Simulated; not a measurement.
# I6PdCs2, revPBE: a self-consistent calculation at fixed positions

Program: an electronic-structure code (development build), plane waves with its own PAW datasets. The cell is a slab in vacuum. It was generated, and needn't be a real material.

## Input

Lengths are in Å, energies in eV and positions fractional. Keys for the starting density, mixing and convergence are left out.

```yaml
crystal:
  lattice:
    - [8.078365, 0.0, 0.0]
    - [3.961662, -7.115081, 0.0]
    - [0.0, 0.0, 18.343538]
  atoms:
    - { symbol: I, position: [0.347184, 0.322918, 0.097963] }
    - { symbol: I, position: [0.490064, 0.017205, 0.264738] }
    - { symbol: I, position: [0.002868, 0.007912, 0.272614] }
    - { symbol: I, position: [0.854017, 0.340228, 0.092096] }
    - { symbol: I, position: [0.999084, 0.482357, 0.259087] }
    - { symbol: I, position: [0.323682, 0.845666, 0.098585] }
    - { symbol: Pd, position: [0.147156, 0.161348, 0.173769] }
    - { symbol: Cs, position: [0.478086, 0.517117, 0.275482] }
    - { symbol: Cs, position: [0.837509, 0.821693, 0.093183] }
kpoints:
  mp_grid: { grid: [3, 3, 1], shift: [0.0, 0.0, 0.0] }
magnetization:
  spin_polarized: false
scf:
  occupations: { method: fermi_dirac }
  lower_state_search: "off"
hamiltonian:
  pseudopotentials: { kind: paw }
  xc: revpbe
basis:
  ecutwfc: 420
```

## Result

- Free energy: -63456.7392 eV per cell, -7050.7488 eV per atom (its zero depends on the PAW datasets)
- Energy extrapolated to zero smearing: -63456.6911 eV per cell
- Valence electrons: 138
- k-points at the start of the run: 5
- Spin: not polarised

Electrons near each atom are the smooth valence density's integral over a sphere (radii in Å: I 1.40, Pd 1.40, Cs 1.40). The spheres may overlap, only waves up to 11 Å⁻¹ are summed, and the values aren't ionic charges.

| Atom | Electrons |
|---|---|
| I 1 | 15.04 |
| I 2 | 15.04 |
| I 3 | 15.06 |
| I 4 | 15.10 |
| I 5 | 15.06 |
| I 6 | 15.09 |
| Pd 7 | 17.17 |
| Cs 8 | 6.69 |
| Cs 9 | 6.69 |

Long-wave Fourier components of the smooth valence density, as its integral over the cell times exp(-iG·r), in electrons:

| h k l | d, Å | Re | Im |
|---|---|---|---|
| 0 0 1 | 18.343 | 50.5 | -108 |
| 0 0 2 | 9.172 | -44.2 | -54.2 |
| 0 1 0 | 7.115 | 13.8 | -25.1 |
| 1 0 0 | 7.058 | 15.6 | -23.4 |
| 1 1 0 | 6.992 | -12.6 | -25.7 |
| 0 1 1 | 6.633 | -20.1 | -26.7 |
| 0 1 -1 | 6.633 | 19.2 | 1.57 |
| 1 0 1 | 6.587 | -16.6 | -27.0 |
| 1 0 -1 | 6.587 | 20.7 | 3.11 |
| 1 1 1 | 6.534 | -22.1 | -1.12 |
| 1 1 -1 | 6.534 | 17.5 | -26.4 |
| 0 0 3 | 6.114 | -12.0 | 0.82 |
| 0 1 2 | 5.622 | -31.1 | 6.82 |
| 0 1 -2 | 5.622 | 3.17 | 8.27 |

This state isn't known to be the ground state.
